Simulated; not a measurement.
# Nb2Br10, PBE: a self-consistent calculation at fixed positions

Program: an electronic-structure code (development build), plane waves with its own PAW datasets. The cell is a slab in vacuum. It was generated, and needn't be a real material.

## Input

Lengths are in Å, energies in eV and positions fractional. Keys for the starting density, mixing and convergence are left out.

```yaml
crystal:
  lattice:
    - [7.126807, 0.0, 0.0]
    - [0.223474, 11.788743, 0.0]
    - [0.0, 0.0, 18.03450328]
  atoms:
    - { symbol: Nb, position: [0.762568, 0.754944, 0.3976467] }
    - { symbol: Nb, position: [0.884348, 0.510758, 0.56723138] }
    - { symbol: Br, position: [0.053922, 0.650059, 0.45708591] }
    - { symbol: Br, position: [0.600106, 0.603896, 0.5022182] }
    - { symbol: Br, position: [0.301383, 0.889286, 0.56386578] }
    - { symbol: Br, position: [0.343182, 0.360488, 0.38897346] }
    - { symbol: Br, position: [0.800127, 0.891863, 0.50239732] }
    - { symbol: Br, position: [0.873982, 0.359262, 0.46934472] }
    - { symbol: Br, position: [0.023045, 0.123518, 0.61102654] }
    - { symbol: Br, position: [0.214894, 0.444098, 0.59654678] }
    - { symbol: Br, position: [0.510179, 0.15539, 0.56151992] }
    - { symbol: Br, position: [0.135834, 0.091699, 0.41547399] }
kpoints:
  mp_grid: { grid: [3, 2, 1], shift: [0.5, 0.5, 0.0] }
magnetization:
  spin_polarized: false
scf:
  occupations: { method: fermi_dirac }
hamiltonian:
  pseudopotentials: { kind: paw }
  xc: pbe
basis:
  ecutwfc: 420
efield:
  axis: 3
  dipole_correction: true
```

## Result

- Free energy: -36931.7149 eV per cell, -3077.6429 eV per atom (its zero depends on the PAW datasets)
- Energy extrapolated to zero smearing: -36931.2198 eV per cell
- Valence electrons: 96
- k-points at the start of the run: 3
- Spin: not polarised

Electrons near each atom are the smooth valence density's integral over a sphere (radii in Å: Nb 1.40, Br 1.40). The spheres may overlap, only waves up to 11 Å⁻¹ are summed, and the values aren't ionic charges.

| Atom | Electrons |
|---|---|
| Nb 1 | 11.05 |
| Nb 2 | 11.06 |
| Br 3 | 6.00 |
| Br 4 | 6.05 |
| Br 5 | 5.82 |
| Br 6 | 5.84 |
| Br 7 | 5.94 |
| Br 8 | 5.94 |
| Br 9 | 5.77 |
| Br 10 | 6.00 |
| Br 11 | 5.76 |
| Br 12 | 5.80 |

Long-wave Fourier components of the smooth valence density, as its integral over the cell times exp(-iG·r), in electrons:

| h k l | d, Å | Re | Im |
|---|---|---|---|
| 0 0 1 | 18.035 | -83.3 | 0.41 |
| 0 1 0 | 11.789 | -11.0 | 4.03 |
| 0 1 1 | 9.868 | 16.5 | -5.16 |
| 0 1 -1 | 9.868 | 3.74 | -4.57 |
| 0 0 2 | 9.017 | 51.8 | -1.54 |
| 0 1 2 | 7.162 | -17.6 | 7.61 |
| 0 1 -2 | 7.162 | 1.96 | 5.30 |
| 1 0 0 | 7.125 | 16.0 | 7.76 |
| 1 0 1 | 6.627 | -9.63 | -6.41 |
| 1 0 -1 | 6.627 | -17.8 | -10.6 |
| 1 1 0 | 6.150 | -21.5 | -5.81 |
| 1 -1 0 | 6.048 | 11.2 | -6.94 |
| 0 0 3 | 6.011 | -16.7 | 3.45 |
| 0 2 0 | 5.894 | 4.30 | -1.70 |

This state isn't known to be the ground state.
